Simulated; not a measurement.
# Ce4S4, r2SCAN: a self-consistent calculation at fixed positions

Program: an electronic-structure code (development build), plane waves with its own PAW datasets. The cell is strained, with displaced atoms. It was generated, and needn't be a real material.

## Input

Lengths are in Å, energies in eV and positions fractional. Keys for the starting density, mixing and convergence are left out.

```yaml
crystal:
  lattice:
    - [-2.768716, 0.066187, 2.816738]
    - [2.955336, -5.681561, 2.870983]
    - [2.780371, 5.638971, 2.960768]
  atoms:
    - { symbol: Ce, position: [0.995483, 0.997863, 0.988811] }
    - { symbol: Ce, position: [0.001338, 0.514159, 0.524071] }
    - { symbol: Ce, position: [0.505196, 0.008811, 0.501806] }
    - { symbol: Ce, position: [0.519169, 0.492924, 0.986833] }
    - { symbol: S, position: [0.031765, 0.269873, 0.762122] }
    - { symbol: S, position: [0.027065, 0.738583, 0.258377] }
    - { symbol: S, position: [0.51377, 0.249283, 0.243913] }
    - { symbol: S, position: [0.497057, 0.74834, 0.749107] }
kpoints:
  mp_grid: { grid: [5, 3, 3], shift: [0.5, 0.5, 0.0] }
magnetization:
  spin_polarized: false
scf:
  occupations: { method: fermi_dirac, width: 0.0556 }
  lower_state_search: standard
hamiltonian:
  pseudopotentials: { kind: paw }
  xc: r2scan
basis:
  ecutwfc: 500
```

## Result

- Free energy: -29999.6245 eV per cell, -3749.9531 eV per atom (its zero depends on the PAW datasets)
- Energy extrapolated to zero smearing: -29999.5524 eV per cell
- Valence electrons: 72
- k-points at the start of the run: 23
- Spin: not polarised

Electrons near each atom are the smooth valence density's integral over a sphere (radii in Å: Ce 1.40, S 1.32). The spheres may overlap, only waves up to 11 Å⁻¹ are summed, and the values aren't ionic charges.

| Atom | Electrons |
|---|---|
| Ce 1 | 9.36 |
| Ce 2 | 9.41 |
| Ce 3 | 9.35 |
| Ce 4 | 9.41 |
| S 5 | 5.61 |
| S 6 | 5.49 |
| S 7 | 5.49 |
| S 8 | 5.60 |

Long-wave Fourier components of the smooth valence density, as the integral over the cell of the density times exp(-iG·r), in electrons:

| h k l | d, Å | Re | Im |
|---|---|---|---|
| 0 1 0 | 6.663 | -1.02 | 0.05 |
| 0 0 1 | 6.594 | 0.34 | 3.05 |
| 0 1 -1 | 5.658 | 0.03 | 0.28 |
| 0 1 1 | 4.089 | -0.23 | -2.47 |
| 1 0 0 | 3.947 | -0.06 | 0.00 |
| 0 2 -1 | 3.439 | 1.11 | 0.48 |
| 1 0 1 | 3.438 | 0.41 | 1.39 |
| 0 1 -2 | 3.411 | 0.82 | -1.37 |
| 1 -1 0 | 3.405 | -0.92 | -1.36 |
| 1 1 0 | 3.388 | -0.32 | 1.01 |
| 1 0 -1 | 3.338 | -0.33 | 0.01 |
| 0 2 0 | 3.332 | 8.90 | -0.70 |
| 0 0 2 | 3.297 | 8.45 | 0.45 |
| 1 -1 1 | 3.289 | 8.86 | 1.21 |

This state isn't known to be the ground state. Spin polarisation was switched off, and a magnetic state may lie much lower.
